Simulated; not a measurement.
# Ca6As6, BLYP: a self-consistent calculation at fixed positions

Program: an electronic-structure code (development build), plane waves with its own PAW datasets. The cell is a slab in vacuum. It was generated, and needn't be a real material.

## Input

Lengths are in Å, energies in eV and positions fractional. Keys for the starting density, mixing and convergence are left out.

```yaml
crystal:
  lattice:
    - [7.793766, 0.0, 0.0]
    - [0.322533, 5.947518, 0.0]
    - [0.0, 0.0, 16.27085]
  atoms:
    - { symbol: Ca, position: [0.751874, 0.511571, 0.204646] }
    - { symbol: Ca, position: [0.272251, 0.502673, 0.100899] }
    - { symbol: Ca, position: [0.214714, 0.498939, 0.359351] }
    - { symbol: As, position: [0.589617, 0.316964, 0.35713] }
    - { symbol: As, position: [0.56538, 0.706946, 0.344739] }
    - { symbol: As, position: [0.583919, 0.223423, 0.073012] }
    - { symbol: As, position: [0.590685, 0.7655, 0.078993] }
    - { symbol: As, position: [0.036709, 0.218588, 0.217885] }
    - { symbol: As, position: [0.066043, 0.799624, 0.21789] }
    - { symbol: Ca, position: [0.919731, 0.995119, 0.074878] }
    - { symbol: Ca, position: [0.395027, 0.007599, 0.218712] }
    - { symbol: Ca, position: [0.887127, 0.010167, 0.33818] }
kpoints:
  mp_grid: { grid: [3, 3, 1], shift: [0.0, 0.5, 0.0] }
magnetization:
  spin_polarized: false
scf:
  occupations: { method: fermi_dirac, width: 0.0771 }
hamiltonian:
  pseudopotentials: { kind: paw }
  xc: blyp
basis:
  ecutwfc: 420
```

## Result

- Free energy: -40144.1687 eV per cell, -3345.3474 eV per atom (its zero depends on the PAW datasets)
- Energy extrapolated to zero smearing: -40144.1059 eV per cell
- Valence electrons: 150
- k-points at the start of the run: 5
- Spin: not polarised

Electrons near each atom are the smooth valence density's integral over a sphere (radii in Å: Ca 1.40, As 1.40). The spheres may overlap, only waves up to 11 Å⁻¹ are summed, and the values aren't ionic charges.

| Atom | Electrons |
|---|---|
| Ca 1 | 8.57 |
| Ca 2 | 8.42 |
| Ca 3 | 8.38 |
| As 4 | 14.11 |
| As 5 | 14.13 |
| As 6 | 13.98 |
| As 7 | 14.00 |
| As 8 | 14.29 |
| As 9 | 14.28 |
| Ca 10 | 8.49 |
| Ca 11 | 8.47 |
| Ca 12 | 8.58 |

Long-wave Fourier components of the smooth valence density, as the integral over the cell of the density times exp(-iG·r), in electrons:

| h k l | d, Å | Re | Im |
|---|---|---|---|
| 0 0 1 | 16.271 | 24.5 | -111 |
| 0 0 2 | 8.135 | -32.0 | -14.6 |
| 1 0 0 | 7.782 | -14.6 | 15.4 |
| 1 0 1 | 7.021 | 5.12 | 5.77 |
| 1 0 -1 | 7.021 | -8.32 | 2.26 |
| 0 1 0 | 5.947 | 1.27 | 0.45 |
| 1 0 2 | 5.624 | -26.0 | 0.39 |
| 1 0 -2 | 5.624 | -20.3 | 18.2 |
| 0 1 1 | 5.586 | 11.8 | 0.23 |
| 0 1 -1 | 5.586 | 9.42 | 1.59 |
| 0 0 3 | 5.424 | 16.3 | -20.6 |
| 1 1 0 | 4.854 | 18.6 | 4.23 |
| 0 1 2 | 4.801 | -0.39 | -13.9 |
| 0 1 -2 | 4.801 | -3.20 | 9.69 |

This state isn't known to be the ground state.
